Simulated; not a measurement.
# F2Mn2O6, r2SCAN +U: a self-consistent calculation at fixed positions

Program: an electronic-structure code (development build), plane waves with its own PAW datasets. The cell is a known structure type with other elements put in, then strained and with its atoms displaced. It was generated, and needn't be a real material.

## Input

Lengths are in Å, energies in eV and positions fractional. Keys for the starting density, mixing and convergence are left out.

```yaml
crystal:
  lattice:
    - [1.657811, 2.897646, 0.060966]
    - [-3.329626, 0.008079, -0.059921]
    - [0.187409, 0.111975, 10.512268]
  atoms:
    - { symbol: F, position: [0.942916, 0.934604, 0.999861] }
    - { symbol: F, position: [0.998879, 0.99193, 0.491381] }
    - { symbol: Mn, position: [0.654904, 0.301225, 0.243247], spin: 4.5 }
    - { symbol: Mn, position: [0.30088, 0.660531, 0.744894], spin: 4.5 }
    - { symbol: O, position: [0.959991, 0.981923, 0.246876] }
    - { symbol: O, position: [0.991329, 0.960373, 0.760274] }
    - { symbol: O, position: [0.641022, 0.3046, 0.077947] }
    - { symbol: O, position: [0.386338, 0.698633, 0.584443] }
    - { symbol: O, position: [0.652741, 0.295582, 0.403284] }
    - { symbol: O, position: [0.357379, 0.691623, 0.914114] }
kpoints:
  mp_grid: { grid: [6, 6, 2], shift: [0.5, 0.0, 0.0] }
magnetization:
  spin_polarized: true
scf:
  occupations: { method: fermi_dirac }
hamiltonian:
  pseudopotentials: { kind: paw }
  xc: r2scan
  hubbard:
    projectors: all-electron-ortho-atomic
    sites:
      - { species: Mn, l: d, u_eff: 3.12 }
      - { species: F, l: p, u_eff: 0.0 }
    v: [{ species: [Mn, F], l: [d, p], v: 0.89, r_cut: 3.742 }]
basis:
  ecutwfc: 500
```

## Result

- Free energy: -12816.4825 eV per cell, -1281.6482 eV per atom (its zero depends on the PAW datasets)
- Energy extrapolated to zero smearing: -12816.4422 eV per cell
- Valence electrons: 80
- k-points at the start of the run: 36
- Spin: collinear
- Total spin moment of the cell: about 0.0 μB

Electrons near each atom are the smooth valence density's integral over a sphere (radii in Å: F 0.96, Mn 1.40, O 0.95). The spheres may overlap, only waves up to 11 Å⁻¹ are summed, and the values aren't ionic charges. The spin moments are the program's own, from other spheres that don't overlap.

| Atom | Electrons | Spin moment, μB |
|---|---|---|
| F 1 | 6.48 | -0.83 |
| F 2 | 6.46 | -0.81 |
| Mn 3 | 16.28 | 2.77 |
| Mn 4 | 16.12 | 2.81 |
| O 5 | 5.75 | -0.20 |
| O 6 | 5.75 | -0.19 |
| O 7 | 5.40 | -1.10 |
| O 8 | 5.42 | -1.00 |
| O 9 | 5.43 | -1.04 |
| O 10 | 5.35 | -1.21 |

Long-wave Fourier components of the smooth valence density, as the integral over the cell of the density times exp(-iG·r), in electrons:

| h k l | d, Å | Re | Im |
|---|---|---|---|
| 0 0 1 | 10.505 | 0.97 | -0.50 |
| 0 0 2 | 5.253 | -13.5 | -0.10 |
| 0 0 3 | 3.502 | 0.03 | -0.70 |
| 1 0 0 | 2.901 | -0.69 | 2.62 |
| 0 1 0 | 2.894 | 4.84 | 2.81 |
| 1 -1 0 | 2.880 | -1.68 | -0.40 |
| 1 0 1 | 2.812 | 24.8 | 4.03 |
| 1 -1 1 | 2.808 | -21.1 | -1.37 |
| 0 1 -1 | 2.804 | 25.8 | 3.54 |
| 1 0 -1 | 2.781 | -24.6 | 0.12 |
| 0 1 1 | 2.775 | -26.5 | -1.69 |
| 1 -1 -1 | 2.748 | 21.1 | -1.33 |
| 0 0 4 | 2.626 | 27.5 | 1.98 |
| 1 -1 2 | 2.571 | 9.98 | 1.07 |

This state isn't known to be the ground state.
